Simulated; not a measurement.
# Cl10Pa2, PBE: a self-consistent calculation at fixed positions

Program: an electronic-structure code (development build), plane waves with its own PAW datasets. The cell is strained, with displaced atoms. It was generated, and needn't be a real material.

## Input

Lengths are in Å, energies in eV and positions fractional. Keys for the starting density, mixing and convergence are left out.

```yaml
crystal:
  lattice:
    - [4.064398, 5.743357, 0.022806]
    - [3.980496, -5.68444, 0.020911]
    - [2.196702, 0.015065, -8.053938]
  atoms:
    - { symbol: Cl, position: [0.287197, 0.716935, 0.749727] }
    - { symbol: Cl, position: [0.718369, 0.290032, 0.246983] }
    - { symbol: Cl, position: [0.386792, 0.256286, 0.662055] }
    - { symbol: Cl, position: [0.744791, 0.613579, 0.838392] }
    - { symbol: Cl, position: [0.618912, 0.747513, 0.338198] }
    - { symbol: Cl, position: [0.254617, 0.37888, 0.15981] }
    - { symbol: Cl, position: [0.125185, 0.867946, 0.438814] }
    - { symbol: Cl, position: [0.135481, 0.879526, 0.057649] }
    - { symbol: Cl, position: [0.881312, 0.137971, 0.568763] }
    - { symbol: Cl, position: [0.860236, 0.128255, 0.934409] }
    - { symbol: Pa, position: [0.063253, 0.92254, 0.754944] }
    - { symbol: Pa, position: [0.922573, 0.069365, 0.252684] }
kpoints:
  mp_grid: { grid: [3, 3, 3], shift: [0.0, 0.5, 0.5] }
magnetization:
  spin_polarized: false
scf:
  occupations: { method: fermi_dirac }
  lower_state_search: "off"
hamiltonian:
  pseudopotentials: { kind: paw }
  xc: pbe
basis:
  ecutwfc: 420
```

## Result

- Free energy: -38112.5437 eV per cell, -3176.0453 eV per atom (its zero depends on the PAW datasets)
- Energy extrapolated to zero smearing: -38112.5437 eV per cell
- Valence electrons: 96
- k-points at the start of the run: 14
- Spin: not polarised

Electrons near each atom are the smooth valence density's integral over a sphere (radii in Å: Cl 1.28, Pa 1.40). The spheres may overlap, only waves up to 11 Å⁻¹ are summed, and the values aren't ionic charges.

| Atom | Electrons |
|---|---|
| Cl 1 | 6.25 |
| Cl 2 | 6.26 |
| Cl 3 | 6.19 |
| Cl 4 | 6.25 |
| Cl 5 | 6.25 |
| Cl 6 | 6.21 |
| Cl 7 | 6.24 |
| Cl 8 | 6.26 |
| Cl 9 | 6.25 |
| Cl 10 | 6.24 |
| Pa 11 | 9.75 |
| Pa 12 | 9.76 |

Long-wave Fourier components of the smooth valence density, as its integral over the cell times exp(-iG·r), in electrons:

| h k l | d, Å | Re | Im |
|---|---|---|---|
| 0 0 1 | 8.066 | 0.44 | 0.66 |
| 1 0 0 | 6.470 | 22.5 | 0.87 |
| 0 1 0 | 6.385 | 22.2 | -0.11 |
| 1 -1 0 | 5.713 | 15.6 | -0.09 |
| 1 0 1 | 5.676 | 13.3 | 0.41 |
| 0 1 1 | 5.619 | -13.4 | -0.16 |
| 1 -1 -1 | 4.663 | -13.2 | -0.27 |
| 1 -1 1 | 4.662 | 12.7 | -0.47 |
| 1 0 -1 | 4.589 | -4.86 | -0.25 |
| 0 1 -1 | 4.558 | 5.05 | -0.08 |
| 0 0 2 | 4.033 | -18.6 | 0.45 |
| 1 1 1 | 3.918 | -0.23 | 0.79 |
| 1 1 0 | 3.886 | 28.7 | 0.22 |
| 1 0 2 | 3.809 | -11.7 | -0.64 |

This state isn't known to be the ground state.
